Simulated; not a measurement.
# NiK2, a composed functional: a self-consistent calculation at fixed positions

Program: an electronic-structure code (development build), plane waves with its own PAW datasets. The cell is a known structure type with other elements put in, at an estimated volume. It was generated, and needn't be a real material.

## Input

Lengths are in Å, energies in eV and positions fractional. Keys for the starting density, mixing and convergence are left out.

```yaml
crystal:
  lattice:
    - [1.929457, 3.341914, 0.0]
    - [-1.929457, 3.341914, 0.0]
    - [0.0, 0.0, 6.447442]
  atoms:
    - { symbol: Ni, position: [0.0, 0.0, 0.0] }
    - { symbol: K, position: [0.33333, 0.33334, 0.25] }
    - { symbol: K, position: [0.66667, 0.66666, 0.75] }
kpoints:
  mp_grid: { grid: [5, 5, 3], shift: [0.0, 0.0, 0.5] }
magnetization:
  spin_polarized: false
scf:
  occupations: { method: fermi_dirac, width: 0.0113 }
  lower_state_search: "off"
hamiltonian:
  pseudopotentials: { kind: paw }
  xc: { exchange: r2scan, correlation: pbesol }
basis:
  ecutwfc: 500
```

## Result

- Free energy: -8937.5902 eV per cell, -2979.1967 eV per atom (its zero depends on the PAW datasets)
- Energy extrapolated to zero smearing: -8937.5884 eV per cell
- Valence electrons: 36
- k-points at the start of the run: 12
- Spin: not polarised

Electrons near each atom are the smooth valence density's integral over a sphere (radii in Å: Ni 1.38, K 1.40). The spheres may overlap, only waves up to 11 Å⁻¹ are summed, and the values aren't ionic charges.

| Atom | Electrons |
|---|---|
| Ni 1 | 17.45 |
| K 2 | 8.00 |
| K 3 | 8.00 |

Long-wave Fourier components of the smooth valence density, as its integral over the cell times exp(-iG·r), in electrons:

| h k l | d, Å | Re | Im |
|---|---|---|---|
| 0 0 1 | 6.447 | 17.1 | 0.00 |
| 0 1 0 | 3.342 | 8.95 | 0.00 |
| 1 0 0 | 3.342 | 8.95 | 0.00 |
| 1 1 0 | 3.342 | 8.95 | 0.00 |
| 0 0 2 | 3.224 | 3.39 | 0.00 |
| 1 0 1 | 2.967 | 5.01 | 0.00 |
| 1 0 -1 | 2.967 | 22.3 | 0.00 |
| 0 1 1 | 2.967 | 5.01 | 0.00 |
| 0 1 -1 | 2.967 | 22.3 | 0.00 |
| 1 1 1 | 2.967 | 22.3 | 0.00 |
| 1 1 -1 | 2.967 | 5.01 | 0.00 |
| 0 1 2 | 2.320 | 15.7 | 0.00 |
| 0 1 -2 | 2.320 | 15.4 | 0.00 |
| 1 0 2 | 2.320 | 15.7 | 0.00 |

This state isn't known to be the ground state.
